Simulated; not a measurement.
# NbF6Rb2, PBEsol +U: a self-consistent calculation at fixed positions

Program: an electronic-structure code (development build), plane waves with its own PAW datasets. The cell is strained, with displaced atoms. It was generated, and needn't be a real material.

## Input

Lengths are in Å, energies in eV and positions fractional. Keys for the starting density, mixing and convergence are left out.

```yaml
crystal:
  lattice:
    - [2.993915, 5.13923, 0.097769]
    - [-3.026863, 5.158252, 0.017335]
    - [0.063604, 0.05255, 4.581407]
  atoms:
    - { symbol: Nb, position: [0.992921, 0.023606, 0.006912] }
    - { symbol: F, position: [0.132675, 0.731308, 0.190739] }
    - { symbol: F, position: [0.160586, 0.141207, 0.183052] }
    - { symbol: F, position: [0.706109, 0.137997, 0.190239] }
    - { symbol: F, position: [0.845213, 0.324531, 0.800232] }
    - { symbol: F, position: [0.294682, 0.865196, 0.765052] }
    - { symbol: F, position: [0.848089, 0.82804, 0.79905] }
    - { symbol: Rb, position: [0.338274, 0.304224, 0.671711] }
    - { symbol: Rb, position: [0.670568, 0.654281, 0.349108] }
kpoints:
  mp_grid: { grid: [4, 4, 4], shift: [0.5, 0.0, 0.5] }
magnetization:
  spin_polarized: true
scf:
  occupations: { method: gaussian, width: 0.0115 }
hamiltonian:
  pseudopotentials: { kind: paw }
  xc: pbesol
  hubbard:
    projectors: all-electron-ortho-atomic
    sites: [{ species: Nb, l: d, u: 3.24, j: 0.87 }]
    double_counting: amf
basis:
  ecutwfc: 420
```

## Result

- Free energy: -15738.6679 eV per cell, -1748.7409 eV per atom (its zero depends on the PAW datasets)
- Energy extrapolated to zero smearing: -15738.6679 eV per cell
- Valence electrons: 73
- k-points at the start of the run: 32
- Spin: collinear
- Total spin moment of the cell: about -1.0 μB

Electrons near each atom are the smooth valence density's integral over a sphere (radii in Å: Nb 1.40, F 0.96, Rb 1.40). The spheres may overlap, only waves up to 11 Å⁻¹ are summed, and the values aren't ionic charges. The spin moments are the program's own, from other spheres that don't overlap.

| Atom | Electrons | Spin moment, μB |
|---|---|---|
| Nb 1 | 14.34 | -0.29 |
| F 2 | 6.87 | -0.03 |
| F 3 | 6.92 | -0.03 |
| F 4 | 6.92 | -0.02 |
| F 5 | 6.82 | -0.03 |
| F 6 | 6.79 | -0.02 |
| F 7 | 6.74 | -0.02 |
| Rb 8 | 7.46 | 0.00 |
| Rb 9 | 7.47 | 0.00 |

Eigenvalues of the Hubbard occupation matrices (spin up; spin down):

- Nb 1 4d: 0.18 0.24 0.25 0.30 0.30; 0.23 0.24 0.29 0.30 0.94

Long-wave Fourier components of the smooth valence density, as its integral over the cell times exp(-iG·r), in electrons:

| h k l | d, Å | Re | Im |
|---|---|---|---|
| 0 1 0 | 5.212 | 16.0 | -0.80 |
| 1 0 0 | 5.181 | 15.1 | 1.05 |
| 1 1 0 | 5.148 | 12.3 | -2.98 |
| 0 0 1 | 4.579 | 14.5 | 1.03 |
| 1 0 1 | 3.492 | 14.6 | -0.26 |
| 0 1 -1 | 3.461 | 12.9 | -0.57 |
| 1 1 1 | 3.461 | 14.0 | -2.25 |
| 0 1 1 | 3.420 | 12.9 | -4.03 |
| 1 1 -1 | 3.383 | 10.8 | 3.39 |
| 1 0 -1 | 3.373 | 13.9 | 1.66 |
| 1 -1 0 | 3.010 | 6.01 | -3.95 |
| 1 2 0 | 2.990 | 4.84 | 1.09 |
| 2 1 0 | 2.973 | 4.74 | -0.48 |
| 0 2 0 | 2.606 | -11.5 | -0.56 |

This state isn't known to be the ground state.
